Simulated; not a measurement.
# Sm4Mg2Ge4, LDA: a self-consistent calculation at fixed positions

Program: an electronic-structure code (development build), plane waves with its own PAW datasets. The cell is a known structure type with other elements put in, at an estimated volume. It was generated, and needn't be a real material.

## Input

Lengths are in Å, energies in eV and positions fractional. Keys for the starting density, mixing and convergence are left out.

```yaml
crystal:
  lattice:
    - [7.189799, 0.0, 0.0]
    - [0.0, 7.189799, 0.0]
    - [0.0, 0.0, 4.153195]
  atoms:
    - { symbol: Sm, position: [0.17864, 0.67864, 0.5] }
    - { symbol: Sm, position: [0.32136, 0.17864, 0.5] }
    - { symbol: Sm, position: [0.82136, 0.32136, 0.5] }
    - { symbol: Sm, position: [0.67864, 0.82136, 0.5] }
    - { symbol: Mg, position: [0.0, 0.0, 0.0] }
    - { symbol: Mg, position: [0.5, 0.5, 0.0] }
    - { symbol: Ge, position: [0.37987, 0.87987, 0.0] }
    - { symbol: Ge, position: [0.12013, 0.37987, 0.0] }
    - { symbol: Ge, position: [0.62013, 0.12013, 0.0] }
    - { symbol: Ge, position: [0.87987, 0.62013, 0.0] }
kpoints:
  mp_grid: { grid: [3, 3, 4], shift: [0.5, 0.5, 0.5] }
magnetization:
  spin_polarized: false
scf:
  occupations: { method: fermi_dirac }
  lower_state_search: "off"
hamiltonian:
  pseudopotentials: { kind: paw }
  xc: lda
basis:
  ecutwfc: 420
```

## Result

- Free energy: -52850.8072 eV per cell, -5285.0807 eV per atom (its zero depends on the PAW datasets)
- Energy extrapolated to zero smearing: -52849.2396 eV per cell
- Valence electrons: 140
- k-points at the start of the run: 6
- Spin: not polarised

Electrons near each atom are the smooth valence density's integral over a sphere (radii in Å: Sm 1.40, Mg 1.40, Ge 1.40). The spheres may overlap, only waves up to 11 Å⁻¹ are summed, and the values aren't ionic charges.

| Atom | Electrons |
|---|---|
| Sm 1 | 13.80 |
| Sm 2 | 13.80 |
| Sm 3 | 13.80 |
| Sm 4 | 13.80 |
| Mg 5 | 8.95 |
| Mg 6 | 8.95 |
| Ge 7 | 13.20 |
| Ge 8 | 13.20 |
| Ge 9 | 13.20 |
| Ge 10 | 13.20 |

Long-wave Fourier components of the smooth valence density, as its integral over the cell times exp(-iG·r), in electrons:

| h k l | d, Å | Re | Im |
|---|---|---|---|
| 1 1 0 | 5.084 | -18.0 | 0.00 |
| 1 -1 0 | 5.084 | -18.0 | 0.00 |
| 0 0 1 | 4.153 | 16.5 | 0.00 |
| 0 2 0 | 3.595 | -7.38 | 0.00 |
| 2 0 0 | 3.595 | -7.38 | 0.00 |
| 1 1 1 | 3.216 | 0.18 | 0.00 |
| 1 1 -1 | 3.216 | 0.18 | 0.00 |
| 1 -1 1 | 3.216 | 0.18 | 0.00 |
| 1 -1 -1 | 3.216 | 0.18 | 0.00 |
| 1 2 0 | 3.215 | 1.81 | 0.00 |
| 1 -2 0 | 3.215 | -1.81 | 0.00 |
| 2 1 0 | 3.215 | -1.81 | 0.00 |
| 2 -1 0 | 3.215 | 1.81 | 0.00 |
| 0 2 1 | 2.718 | 35.1 | 0.00 |

This state isn't known to be the ground state.
